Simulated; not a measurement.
# BrSb2C6, a composed functional: a self-consistent calculation at fixed positions

Program: an electronic-structure code (development build), plane waves with its own PAW datasets. The cell is a known structure type with other elements put in, at an estimated volume. It was generated, and needn't be a real material.

## Input

Lengths are in Å, energies in eV and positions fractional. Keys for the starting density, mixing and convergence are left out.

```yaml
crystal:
  lattice:
    - [5.382713, 0.0, 0.0]
    - [-2.691351, 4.661563, 0.0]
    - [0.0, 0.0, 4.820579]
  atoms:
    - { symbol: Br, position: [0.0, 0.0, 0.0] }
    - { symbol: Sb, position: [0.33333, 0.66667, 0.5] }
    - { symbol: Sb, position: [0.66667, 0.33333, 0.5] }
    - { symbol: C, position: [0.3565, 0.0, 0.2677] }
    - { symbol: C, position: [0.0, 0.3565, 0.2677] }
    - { symbol: C, position: [0.6435, 0.6435, 0.2677] }
    - { symbol: C, position: [0.0, 0.6435, 0.7323] }
    - { symbol: C, position: [0.6435, 0.0, 0.7323] }
    - { symbol: C, position: [0.3565, 0.3565, 0.7323] }
kpoints:
  mp_grid: { grid: [2, 2, 2], shift: [0, 0, 0] }
magnetization:
  spin_polarized: false
scf:
  occupations: { method: fermi_dirac }
hamiltonian:
  pseudopotentials: { kind: paw }
  xc:
    exchange: pbe
    correlation: pbe
    exx: { coeff: 0.358, omega: 0.223 }
basis:
  ecutwfc: 420
```

## Result

The hybrid ran on the mesh above. Its free energy and density were then corrected to a 4×4×4 mesh, by adding the change that a PBE run showed between the two meshes.

- Free energy: -17239.1160 eV per cell, -1915.4573 eV per atom (its zero depends on the PAW datasets)
- Valence electrons: 61
- k-points at the start of the run: 4
- Spin: not polarised

Electrons near each atom are the smooth valence density's integral over a sphere (radii in Å: Br 1.40, Sb 1.40, C 1.06). The spheres may overlap, only waves up to 11 Å⁻¹ are summed, and the values aren't ionic charges.

| Atom | Electrons |
|---|---|
| Br 1 | 5.99 |
| Sb 2 | 14.12 |
| Sb 3 | 14.12 |
| C 4 | 3.58 |
| C 5 | 3.58 |
| C 6 | 3.58 |
| C 7 | 3.58 |
| C 8 | 3.58 |
| C 9 | 3.58 |

Long-wave Fourier components of the smooth valence density, as its integral over the cell times exp(-iG·r), in electrons:

| h k l | d, Å | Re | Im |
|---|---|---|---|
| 0 0 1 | 4.821 | -20.8 | 0.00 |
| 0 1 0 | 4.662 | -8.58 | 0.00 |
| 1 0 0 | 4.662 | -8.58 | 0.00 |
| 1 -1 0 | 4.662 | -8.58 | 0.00 |
| 0 1 1 | 3.351 | 12.8 | 0.00 |
| 0 1 -1 | 3.351 | 12.8 | 0.00 |
| 1 0 1 | 3.351 | 12.8 | 0.00 |
| 1 0 -1 | 3.351 | 12.8 | 0.00 |
| 1 -1 1 | 3.351 | 12.8 | 0.00 |
| 1 -1 -1 | 3.351 | 12.8 | 0.00 |
| 1 -2 0 | 2.691 | 12.4 | 0.00 |
| 1 1 0 | 2.691 | 12.4 | 0.00 |
| 2 -1 0 | 2.691 | 12.4 | 0.00 |
| 0 0 2 | 2.410 | 6.23 | 0.00 |

This state isn't known to be the ground state.
